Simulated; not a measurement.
# Br5O6K, r2SCAN: a self-consistent calculation at fixed positions

Program: an electronic-structure code (development build), plane waves with its own PAW datasets. The cell is a known structure type with other elements put in, at an estimated volume, with no exact symmetry. It was generated, and needn't be a real material.

## Input

Lengths are in Å, energies in eV and positions fractional. Keys for the starting density, mixing and convergence are left out.

```yaml
crystal:
  lattice:
    - [2.76790866, 4.80680125, 0.00088288]
    - [-2.76247594, 4.80366421, -0.00540405]
    - [0.0107211, -0.00445098, 9.43888336]
  atoms:
    - { symbol: Br, position: [0.337162, 0.332403, 0.210897] }
    - { symbol: Br, position: [0.675615, 0.689162, 0.202473] }
    - { symbol: Br, position: [0.318756, 0.35225, 0.793757] }
    - { symbol: Br, position: [0.642976, 0.712903, 0.78919] }
    - { symbol: Br, position: [0.967389, 0.019834, 0.004507] }
    - { symbol: O, position: [0.516636, 0.495641, 0.303691] }
    - { symbol: O, position: [0.517743, 0.984759, 0.308947] }
    - { symbol: O, position: [0.99612, 0.501136, 0.315015] }
    - { symbol: O, position: [0.020228, 0.496146, 0.676509] }
    - { symbol: O, position: [0.503324, 0.959763, 0.674655] }
    - { symbol: O, position: [0.466924, 0.519632, 0.68195] }
    - { symbol: K, position: [0.988385, 0.015585, 0.504043] }
kpoints:
  mp_grid: { grid: [4, 4, 2], shift: [0.0, 0.5, 0.0] }
magnetization:
  spin_polarized: false
scf:
  occupations: { method: gaussian, width: 0.1738 }
  lower_state_search: "off"
hamiltonian:
  pseudopotentials: { kind: paw }
  xc: r2scan
basis:
  ecutwfc: 500
```

## Result

- Free energy: -18893.2176 eV per cell, -1574.4348 eV per atom (its zero depends on the PAW datasets)
- Energy extrapolated to zero smearing: -18893.1347 eV per cell
- Valence electrons: 80
- k-points at the start of the run: 16
- Spin: not polarised

Electrons near each atom are the smooth valence density's integral over a sphere (radii in Å: Br 1.40, O 0.95, K 1.40). The spheres may overlap, only waves up to 11 Å⁻¹ are summed, and the values aren't ionic charges.

| Atom | Electrons |
|---|---|
| Br 1 | 6.60 |
| Br 2 | 6.88 |
| Br 3 | 6.57 |
| Br 4 | 7.03 |
| Br 5 | 5.98 |
| O 6 | 5.59 |
| O 7 | 5.71 |
| O 8 | 5.60 |
| O 9 | 5.58 |
| O 10 | 5.81 |
| O 11 | 5.56 |
| K 12 | 7.77 |

Long-wave Fourier components of the smooth valence density, as its integral over the cell times exp(-iG·r), in electrons:

| h k l | d, Å | Re | Im |
|---|---|---|---|
| 0 0 1 | 9.439 | -9.26 | -0.43 |
| 1 1 0 | 4.805 | -9.08 | 0.69 |
| 1 0 0 | 4.796 | -8.16 | 0.64 |
| 0 1 0 | 4.791 | -6.97 | 2.15 |
| 0 0 2 | 4.719 | -25.4 | -2.60 |
| 1 1 -1 | 4.284 | 0.32 | 0.61 |
| 1 1 1 | 4.281 | 0.40 | 1.42 |
| 1 0 1 | 4.278 | 2.82 | 0.66 |
| 0 1 -1 | 4.276 | 2.24 | -0.63 |
| 1 0 -1 | 4.273 | -3.65 | 0.71 |
| 0 1 1 | 4.268 | -1.49 | -0.24 |
| 1 1 -2 | 3.369 | 20.7 | -0.12 |
| 1 0 2 | 3.366 | 20.0 | 1.88 |
| 0 1 -2 | 3.366 | 19.0 | -2.67 |

This state isn't known to be the ground state.
